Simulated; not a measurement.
# CdMgH2Re6, a composed functional: a self-consistent calculation at fixed positions

Program: an electronic-structure code (development build), plane waves with its own PAW datasets. The cell is a known structure type with other elements put in, at an estimated volume. It was generated, and needn't be a real material.

## Input

Lengths are in Å, energies in eV and positions fractional. Keys for the starting density, mixing and convergence are left out.

```yaml
crystal:
  lattice:
    - [2.672966, 4.629709, 0.0]
    - [-2.672966, 4.629709, 0.0]
    - [0.0, -3.086473, 5.834609]
  atoms:
    - { symbol: Cd, position: [0.0, 0.0, 0.0] }
    - { symbol: Mg, position: [0.5, 0.5, 0.5] }
    - { symbol: H, position: [0.2435, 0.2435, 0.7305] }
    - { symbol: H, position: [0.7565, 0.7565, 0.2695] }
    - { symbol: Re, position: [0.7618, 0.7662, 0.8367] }
    - { symbol: Re, position: [0.3087, 0.7618, 0.8367] }
    - { symbol: Re, position: [0.7662, 0.3087, 0.8367] }
    - { symbol: Re, position: [0.2382, 0.2338, 0.1633] }
    - { symbol: Re, position: [0.6913, 0.2382, 0.1633] }
    - { symbol: Re, position: [0.2338, 0.6913, 0.1633] }
kpoints:
  mp_grid: { grid: [2, 2, 2], shift: [0, 0, 0] }
magnetization:
  spin_polarized: false
scf:
  occupations: { method: gaussian, width: 0.1337 }
hamiltonian:
  pseudopotentials: { kind: paw }
  xc:
    exchange: hjs_pbesol
    correlation: pbesol
    exx: { coeff: 0.191, omega: 0.265 }
basis:
  ecutwfc: 420
```

## Result

The hybrid ran on the mesh above. Its free energy and density were then corrected to a 4×4×3 mesh, by adding the change that a PBEsol run showed between the two meshes.

- Free energy: -74671.6720 eV per cell, -7467.1672 eV per atom (its zero depends on the PAW datasets)
- Valence electrons: 122
- k-points at the start of the run: 4
- Spin: not polarised

Electrons near each atom are the smooth valence density's integral over a sphere (radii in Å: Cd 1.40, Mg 1.40, H 0.66, Re 1.40). The spheres may overlap, only waves up to 11 Å⁻¹ are summed, and the values aren't ionic charges.

| Atom | Electrons |
|---|---|
| Cd 1 | 25.66 |
| Mg 2 | 10.19 |
| H 3 | 0.41 |
| H 4 | 0.41 |
| Re 5 | 15.17 |
| Re 6 | 15.16 |
| Re 7 | 15.16 |
| Re 8 | 15.17 |
| Re 9 | 15.16 |
| Re 10 | 15.16 |

Long-wave Fourier components of the smooth valence density, as its integral over the cell times exp(-iG·r), in electrons:

| h k l | d, Å | Re | Im |
|---|---|---|---|
| 0 0 1 | 5.835 | 47.9 | 0.00 |
| 0 1 0 | 4.476 | 3.98 | 0.00 |
| 1 0 0 | 4.476 | 3.98 | 0.00 |
| 1 1 -1 | 4.476 | 3.98 | 0.00 |
| 0 1 -1 | 4.092 | 39.6 | 0.00 |
| 1 0 -1 | 4.092 | 39.6 | 0.00 |
| 1 1 0 | 4.092 | 39.6 | 0.00 |
| 0 1 1 | 3.180 | 4.72 | 0.00 |
| 1 0 1 | 3.180 | 4.72 | 0.00 |
| 1 1 -2 | 3.180 | 4.72 | 0.00 |
| 0 0 2 | 2.917 | -2.75 | 0.00 |
| 0 1 -2 | 2.792 | 22.0 | 0.00 |
| 1 0 -2 | 2.792 | 22.0 | 0.00 |
| 1 1 1 | 2.792 | 21.9 | 0.00 |

This state isn't known to be the ground state.
